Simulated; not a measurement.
# B2Ir3Ce, r2SCAN: a self-consistent calculation at fixed positions

Program: an electronic-structure code (development build), plane waves with its own PAW datasets. The cell is a crystal's, with a point defect. It was generated, and needn't be a real material.

## Input

Lengths are in Å, energies in eV and positions fractional. Keys for the starting density, mixing and convergence are left out.

```yaml
crystal:
  lattice:
    - [2.894222, 5.020117, 0.100934]
    - [-2.647874, 4.877888, 0.113873]
    - [-0.007187, 0.068884, 3.096032]
  atoms:
    - { symbol: B, position: [0.487662, 0.506455, 0.483774] }
    - { symbol: Ir, position: [0.474095, 0.006158, 0.496274] }
    - { symbol: Ir, position: [0.998605, 0.498148, 0.496418] }
    - { symbol: B, position: [0.339535, 0.325149, 0.998486] }
    - { symbol: Ir, position: [0.6728, 0.65491, 0.994879] }
    - { symbol: Ce, position: [0.012635, 0.994968, 0.987432] }
kpoints:
  mp_grid: { grid: [4, 4, 6], shift: [0.5, 0.0, 0.5] }
magnetization:
  spin_polarized: true
scf:
  occupations: { method: gaussian, width: 0.0649 }
hamiltonian:
  pseudopotentials: { kind: paw }
  xc: r2scan
basis:
  ecutwfc: 500
```

## Result

- Free energy: -42744.5098 eV per cell, -7124.0850 eV per atom (its zero depends on the PAW datasets)
- Energy extrapolated to zero smearing: -42744.5036 eV per cell
- Valence electrons: 69
- k-points at the start of the run: 48
- Spin: collinear
- Total spin moment of the cell: about 1.0 μB

Electrons near each atom are the smooth valence density's integral over a sphere (radii in Å: B 1.15, Ir 1.40, Ce 1.40). The spheres may overlap, only waves up to 11 Å⁻¹ are summed, and the values aren't ionic charges. The spin moments are the program's own, from other spheres that don't overlap.

| Atom | Electrons | Spin moment, μB |
|---|---|---|
| B 1 | 2.55 | 0.00 |
| Ir 2 | 16.77 | -0.01 |
| Ir 3 | 16.79 | -0.02 |
| B 4 | 2.90 | 0.00 |
| Ir 5 | 17.33 | -0.02 |
| Ce 6 | 9.46 | 0.90 |

Long-wave Fourier components of the smooth valence density, as its integral over the cell times exp(-iG·r), in electrons:

| h k l | d, Å | Re | Im |
|---|---|---|---|
| 1 1 0 | 4.941 | -24.7 | -12.6 |
| 1 0 0 | 4.938 | -1.50 | 7.33 |
| 0 1 0 | 4.729 | -2.87 | 8.90 |
| 0 0 1 | 3.094 | -5.46 | 0.08 |
| 2 1 0 | 2.896 | 13.5 | 1.67 |
| 1 2 0 | 2.770 | 13.0 | 0.58 |
| 1 -1 0 | 2.768 | -3.00 | -3.33 |
| 1 1 1 | 2.676 | 15.6 | -5.34 |
| 1 0 1 | 2.641 | -0.51 | 8.20 |
| 0 1 1 | 2.621 | -1.13 | 6.88 |
| 1 0 -1 | 2.603 | -0.07 | 7.55 |
| 1 1 -1 | 2.572 | 14.4 | -5.96 |
| 0 1 -1 | 2.558 | -0.76 | 6.28 |
| 2 2 0 | 2.470 | 14.6 | 7.80 |

This state isn't known to be the ground state. An open f shell has many self-consistent states, and a run often ends in a higher one.
